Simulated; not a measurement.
# Tl2Br6Cd2, PBEsol: a self-consistent calculation at fixed positions

Program: an electronic-structure code (development build), plane waves with its own PAW datasets. The cell is a known structure type with other elements put in, then strained and with its atoms displaced. It was generated, and needn't be a real material.

## Input

Lengths are in Å, energies in eV and positions fractional. Keys for the starting density, mixing and convergence are left out.

```yaml
crystal:
  lattice:
    - [7.746439, -0.008461, -0.010805]
    - [-3.880547, 6.745717, -0.020859]
    - [-0.009245, -0.025946, 6.61527]
  atoms:
    - { symbol: Tl, position: [0.663334, 0.352413, 0.267964] }
    - { symbol: Tl, position: [0.370509, 0.703641, 0.759912] }
    - { symbol: Br, position: [0.164189, 0.864922, 0.226124] }
    - { symbol: Br, position: [0.325508, 0.150067, 0.736472] }
    - { symbol: Br, position: [0.16552, 0.352367, 0.270909] }
    - { symbol: Br, position: [0.820356, 0.171038, 0.761425] }
    - { symbol: Br, position: [0.611827, 0.839985, 0.253854] }
    - { symbol: Br, position: [0.846958, 0.688455, 0.755382] }
    - { symbol: Cd, position: [0.985109, 0.971178, 0.004] }
    - { symbol: Cd, position: [0.022111, 0.991953, 0.534871] }
kpoints:
  mp_grid: { grid: [3, 3, 3], shift: [0.0, 0.5, 0.5] }
magnetization:
  spin_polarized: false
scf:
  occupations: { method: fermi_dirac }
  lower_state_search: "off"
hamiltonian:
  pseudopotentials: { kind: paw }
  xc: pbesol
basis:
  ecutwfc: 420
```

## Result

- Free energy: -55384.6552 eV per cell, -5538.4655 eV per atom (its zero depends on the PAW datasets)
- Energy extrapolated to zero smearing: -55384.6552 eV per cell
- Valence electrons: 108
- k-points at the start of the run: 14
- Spin: not polarised

Electrons near each atom are the smooth valence density's integral over a sphere (radii in Å: Tl 1.40, Br 1.40, Cd 1.40). The spheres may overlap, only waves up to 11 Å⁻¹ are summed, and the values aren't ionic charges.

| Atom | Electrons |
|---|---|
| Tl 1 | 11.04 |
| Tl 2 | 11.05 |
| Br 3 | 6.13 |
| Br 4 | 6.13 |
| Br 5 | 5.99 |
| Br 6 | 6.00 |
| Br 7 | 5.98 |
| Br 8 | 6.16 |
| Cd 9 | 18.72 |
| Cd 10 | 18.73 |

Long-wave Fourier components of the smooth valence density, as its integral over the cell times exp(-iG·r), in electrons:

| h k l | d, Å | Re | Im |
|---|---|---|---|
| 0 1 0 | 6.741 | 33.8 | 6.03 |
| 1 -1 0 | 6.723 | 29.9 | -5.18 |
| 1 0 0 | 6.710 | 27.4 | -0.84 |
| 0 0 1 | 6.615 | -0.05 | 3.51 |
| 0 1 -1 | 4.740 | 10.6 | -1.91 |
| 1 0 -1 | 4.726 | -5.15 | 0.12 |
| 1 -1 1 | 4.719 | -7.27 | 4.96 |
| 1 -1 -1 | 4.712 | 7.07 | -0.50 |
| 0 1 1 | 4.703 | -7.99 | 11.5 |
| 1 0 1 | 4.696 | 7.58 | 6.11 |
| 1 -2 0 | 3.891 | 38.3 | -6.63 |
| 1 1 0 | 3.884 | 38.2 | -2.88 |
| 2 -1 0 | 3.873 | 39.5 | -9.67 |
| 0 2 0 | 3.371 | 10.9 | 11.0 |

This state isn't known to be the ground state.
